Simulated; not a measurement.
# LiS, PBE: a self-consistent calculation at fixed positions

Program: an electronic-structure code (development build), plane waves with its own PAW datasets. The cell is a known structure type with other elements put in, at an estimated volume. It was generated, and needn't be a real material.

## Input

Lengths are in Å, energies in eV and positions fractional. Keys for the starting density, mixing and convergence are left out.

```yaml
crystal:
  lattice:
    - [0.0, 2.430349, 2.430349]
    - [2.430349, 0.0, 2.430349]
    - [2.430349, 2.430349, 0.0]
  atoms:
    - { symbol: Li, position: [0.0, 0.0, 0.0] }
    - { symbol: S, position: [0.5, 0.5, 0.5] }
kpoints:
  mp_grid: { grid: [6, 6, 6], shift: [0.0, 0.0, 0.0] }
magnetization:
  spin_polarized: false
scf:
  occupations: { method: fermi_dirac }
  lower_state_search: "off"
hamiltonian:
  pseudopotentials: { kind: paw }
  xc: pbe
basis:
  ecutwfc: 420
```

## Result

- Free energy: -1107.8027 eV per cell, -553.9014 eV per atom (its zero depends on the PAW datasets)
- Energy extrapolated to zero smearing: -1107.7780 eV per cell
- Valence electrons: 9
- k-points at the start of the run: 16
- Spin: not polarised

Electrons near each atom are the smooth valence density's integral over a sphere (radii in Å: Li 1.40, S 1.32). The spheres may overlap, only waves up to 11 Å⁻¹ are summed, and the values aren't ionic charges.

| Atom | Electrons |
|---|---|
| Li 1 | 3.17 |
| S 2 | 5.15 |

Long-wave Fourier components of the smooth valence density, as its integral over the cell times exp(-iG·r), in electrons:

| h k l | d, Å | Re | Im |
|---|---|---|---|
| 0 0 1 | 2.806 | -0.49 | 0.00 |
| 0 1 0 | 2.806 | -0.49 | 0.00 |
| 1 0 0 | 2.806 | -0.49 | 0.00 |
| 1 1 1 | 2.806 | -0.49 | 0.00 |
| 0 1 1 | 2.430 | 3.26 | 0.00 |
| 1 0 1 | 2.430 | 3.26 | 0.00 |
| 1 1 0 | 2.430 | 3.26 | 0.00 |
| 0 1 -1 | 1.718 | 1.65 | 0.00 |
| 1 0 -1 | 1.718 | 1.65 | 0.00 |
| 1 1 2 | 1.718 | 1.65 | 0.00 |
| 1 2 1 | 1.718 | 1.65 | 0.00 |
| 1 -1 0 | 1.718 | 1.65 | 0.00 |
| 2 1 1 | 1.718 | 1.65 | 0.00 |
| 0 1 2 | 1.466 | 1.24 | 0.00 |

This state isn't known to be the ground state.
